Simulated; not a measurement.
# Rb2Cu2Np2S6, a composed functional: a self-consistent calculation at fixed positions

Program: an electronic-structure code (development build), plane waves with its own PAW datasets. The cell matches entry 4303823 of the Crystallography Open Database, at 1.008 times its volume per atom.

## Input

Lengths are in Å, energies in eV and positions fractional. Keys for the starting density, mixing and convergence are left out.

```yaml
crystal:
  lattice:
    - [1.98662864, 7.20618565, 0.0]
    - [1.98662864, -7.20618565, 0.0]
    - [0.0, 0.0, -10.25178799]
  atoms:
    - { symbol: Rb, position: [0.7418, 0.2582, 0.75] }
    - { symbol: Rb, position: [0.2582, 0.7418, 0.25] }
    - { symbol: Cu, position: [0.46517, 0.53483, 0.75] }
    - { symbol: Cu, position: [0.53483, 0.46517, 0.25] }
    - { symbol: Np, position: [0.0, 0.0, 0.0] }
    - { symbol: Np, position: [0.0, 0.0, 0.5] }
    - { symbol: S, position: [0.05873, 0.94127, 0.75] }
    - { symbol: S, position: [0.94127, 0.05873, 0.25] }
    - { symbol: S, position: [0.37895, 0.62105, 0.94161] }
    - { symbol: S, position: [0.62105, 0.37895, 0.44161] }
    - { symbol: S, position: [0.62105, 0.37895, 0.05839] }
    - { symbol: S, position: [0.37895, 0.62105, 0.55839] }
kpoints:
  mp_grid: { grid: [5, 5, 2], shift: [0.0, 0.0, 0.0] }
magnetization:
  spin_polarized: false
scf:
  occupations: { method: fermi_dirac, width: 0.0235 }
  lower_state_search: "off"
hamiltonian:
  pseudopotentials: { kind: paw }
  xc: { exchange: rpbe, correlation: lda }
basis:
  ecutwfc: 420
```

## Result

- Free energy: -54891.9163 eV per cell, -4574.3264 eV per atom (its zero depends on the PAW datasets)
- Energy extrapolated to zero smearing: -54891.8924 eV per cell
- Valence electrons: 122
- k-points at the start of the run: 18
- Spin: not polarised

Electrons near each atom are the smooth valence density's integral over a sphere (radii in Å: Rb 1.40, Cu 1.40, Np 1.40, S 1.32). The spheres may overlap, only waves up to 11 Å⁻¹ are summed, and the values aren't ionic charges.

| Atom | Electrons |
|---|---|
| Rb 1 | 7.50 |
| Rb 2 | 7.50 |
| Cu 3 | 18.70 |
| Cu 4 | 18.70 |
| Np 5 | 12.13 |
| Np 6 | 12.13 |
| S 7 | 5.54 |
| S 8 | 5.54 |
| S 9 | 5.47 |
| S 10 | 5.47 |
| S 11 | 5.47 |
| S 12 | 5.47 |

Long-wave Fourier components of the smooth valence density, as the integral over the cell of the density times exp(-iG·r), in electrons:

| h k l | d, Å | Re | Im |
|---|---|---|---|
| 1 -1 0 | 7.206 | 51.6 | 0.00 |
| 1 -1 1 | 5.895 | -13.9 | 0.00 |
| 1 -1 -1 | 5.895 | 13.9 | 0.00 |
| 0 0 2 | 5.126 | -21.1 | 0.00 |
| 1 -1 2 | 4.177 | -4.73 | 0.00 |
| 1 -1 -2 | 4.177 | -4.73 | 0.00 |
| 0 1 0 | 3.830 | -18.3 | 0.00 |
| 1 0 0 | 3.830 | -18.3 | 0.00 |
| 2 -2 0 | 3.603 | 33.1 | 0.00 |
| 0 1 1 | 3.588 | -2.56 | 0.00 |
| 0 1 -1 | 3.588 | 2.56 | 0.00 |
| 1 0 1 | 3.588 | 2.56 | 0.00 |
| 1 0 -1 | 3.588 | -2.56 | 0.00 |
| 2 -2 1 | 3.399 | -19.5 | 0.00 |

This state isn't known to be the ground state.
